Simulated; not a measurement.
# H2Hg, a composed functional: a self-consistent calculation at fixed positions

Program: an electronic-structure code (development build), plane waves with its own PAW datasets. The cell is a known structure type with other elements put in, then strained and with its atoms displaced. It was generated, and needn't be a real material.

## Input

Lengths are in Å, energies in eV and positions fractional. Keys for the starting density, mixing and convergence are left out.

```yaml
crystal:
  lattice:
    - [-0.1047, 2.638905, 2.639629]
    - [2.526725, 0.002921, 2.532008]
    - [2.60718, 2.611739, -0.077534]
  atoms:
    - { symbol: H, position: [0.178464, 0.278248, 0.253212] }
    - { symbol: H, position: [0.779335, 0.732924, 0.718337] }
    - { symbol: Hg, position: [0.037628, 0.991523, 0.025173] }
kpoints:
  mp_grid: { grid: [6, 6, 6], shift: [0.0, 0.0, 0.0] }
magnetization:
  spin_polarized: false
scf:
  occupations: { method: fermi_dirac }
  lower_state_search: "off"
hamiltonian:
  pseudopotentials: { kind: paw }
  xc: { exchange: r2scan, correlation: pbe }
basis:
  ecutwfc: 500
```

## Result

- Free energy: -13855.6589 eV per cell, -4618.5530 eV per atom (its zero depends on the PAW datasets)
- Energy extrapolated to zero smearing: -13855.6455 eV per cell
- Valence electrons: 22
- k-points at the start of the run: 112
- Spin: not polarised

Electrons near each atom are the smooth valence density's integral over a sphere (radii in Å: H 0.66, Hg 1.40). The spheres may overlap, only waves up to 11 Å⁻¹ are summed, and the values aren't ionic charges.

| Atom | Electrons |
|---|---|
| H 1 | 0.58 |
| H 2 | 0.56 |
| Hg 3 | 18.50 |

Long-wave Fourier components of the smooth valence density, as its integral over the cell times exp(-iG·r), in electrons:

| h k l | d, Å | Re | Im |
|---|---|---|---|
| 1 0 0 | 3.120 | 13.0 | -2.96 |
| 0 0 1 | 3.077 | 12.4 | -2.02 |
| 1 1 1 | 2.958 | 11.5 | -4.17 |
| 0 1 0 | 2.954 | 12.1 | 0.67 |
| 1 0 1 | 2.624 | 9.06 | -4.55 |
| 1 1 0 | 2.620 | 9.68 | -2.14 |
| 0 1 1 | 2.614 | 9.80 | -1.24 |
| 1 0 -1 | 1.919 | 7.97 | -0.54 |
| 2 1 1 | 1.864 | 6.44 | -3.57 |
| 1 -1 0 | 1.860 | 7.25 | -1.86 |
| 1 1 2 | 1.844 | 6.65 | -3.06 |
| 0 1 -1 | 1.844 | 7.34 | 1.34 |
| 1 2 1 | 1.788 | 6.83 | -1.73 |
| 2 1 0 | 1.617 | 4.51 | -2.17 |

This state isn't known to be the ground state.
